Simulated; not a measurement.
# F6Rb2Cu, a composed functional: a self-consistent calculation at fixed positions

Program: an electronic-structure code (development build), plane waves with its own PAW datasets. The cell is a known structure type with other elements put in, at an estimated volume. It was generated, and needn't be a real material.

## Input

Lengths are in Å, energies in eV and positions fractional. Keys for the starting density, mixing and convergence are left out.

```yaml
crystal:
  lattice:
    - [-3.074577, 3.074577, 4.34515]
    - [3.074577, -3.074577, 4.34515]
    - [3.074577, 3.074577, -4.34515]
  atoms:
    - { symbol: F, position: [0.199, 0.199, 0.0] }
    - { symbol: F, position: [0.801, 0.801, 0.0] }
    - { symbol: F, position: [0.197, 0.197, 0.394] }
    - { symbol: F, position: [0.197, 0.803, 0.0] }
    - { symbol: F, position: [0.803, 0.803, 0.606] }
    - { symbol: F, position: [0.803, 0.197, 0.0] }
    - { symbol: Rb, position: [0.75, 0.25, 0.5] }
    - { symbol: Rb, position: [0.25, 0.75, 0.5] }
    - { symbol: Cu, position: [0.0, 0.0, 0.0] }
kpoints:
  mp_grid: { grid: [4, 4, 4], shift: [0.0, 0.0, 0.0] }
magnetization:
  spin_polarized: false
scf:
  occupations: { method: cold, width: 0.0184 }
  lower_state_search: "off"
hamiltonian:
  pseudopotentials: { kind: paw }
  xc: { exchange: r2scan, correlation: pbesol }
basis:
  ecutwfc: 500
```

## Result

- Free energy: -18074.4071 eV per cell, -2008.2675 eV per atom (its zero depends on the PAW datasets)
- Energy extrapolated to zero smearing: -18074.4073 eV per cell
- Valence electrons: 79
- k-points at the start of the run: 13
- Spin: not polarised

Electrons near each atom are the smooth valence density's integral over a sphere (radii in Å: F 0.96, Rb 1.40, Cu 1.40). The spheres may overlap, only waves up to 11 Å⁻¹ are summed, and the values aren't ionic charges.

| Atom | Electrons |
|---|---|
| F 1 | 6.76 |
| F 2 | 6.76 |
| F 3 | 6.77 |
| F 4 | 6.77 |
| F 5 | 6.77 |
| F 6 | 6.77 |
| Rb 7 | 7.47 |
| Rb 8 | 7.47 |
| Cu 9 | 22.34 |

Long-wave Fourier components of the smooth valence density, as its integral over the cell times exp(-iG·r), in electrons:

| h k l | d, Å | Re | Im |
|---|---|---|---|
| 0 1 0 | 5.020 | 29.2 | 0.00 |
| 0 1 -1 | 5.020 | 29.2 | 0.00 |
| 1 0 0 | 5.020 | 29.2 | 0.00 |
| 1 0 -1 | 5.020 | 29.2 | 0.00 |
| 0 0 1 | 4.348 | 19.5 | 0.00 |
| 1 -1 0 | 4.348 | 19.5 | 0.00 |
| 1 1 -1 | 4.345 | 19.3 | 0.00 |
| 1 -1 1 | 3.075 | 16.5 | 0.00 |
| 1 -1 -1 | 3.075 | 16.5 | 0.00 |
| 0 2 -1 | 3.074 | 16.3 | 0.00 |
| 1 1 0 | 3.074 | 16.3 | 0.00 |
| 1 1 -2 | 3.074 | 16.3 | 0.00 |
| 2 0 -1 | 3.074 | 16.3 | 0.00 |
| 0 1 1 | 2.622 | 11.2 | 0.00 |

This state isn't known to be the ground state.
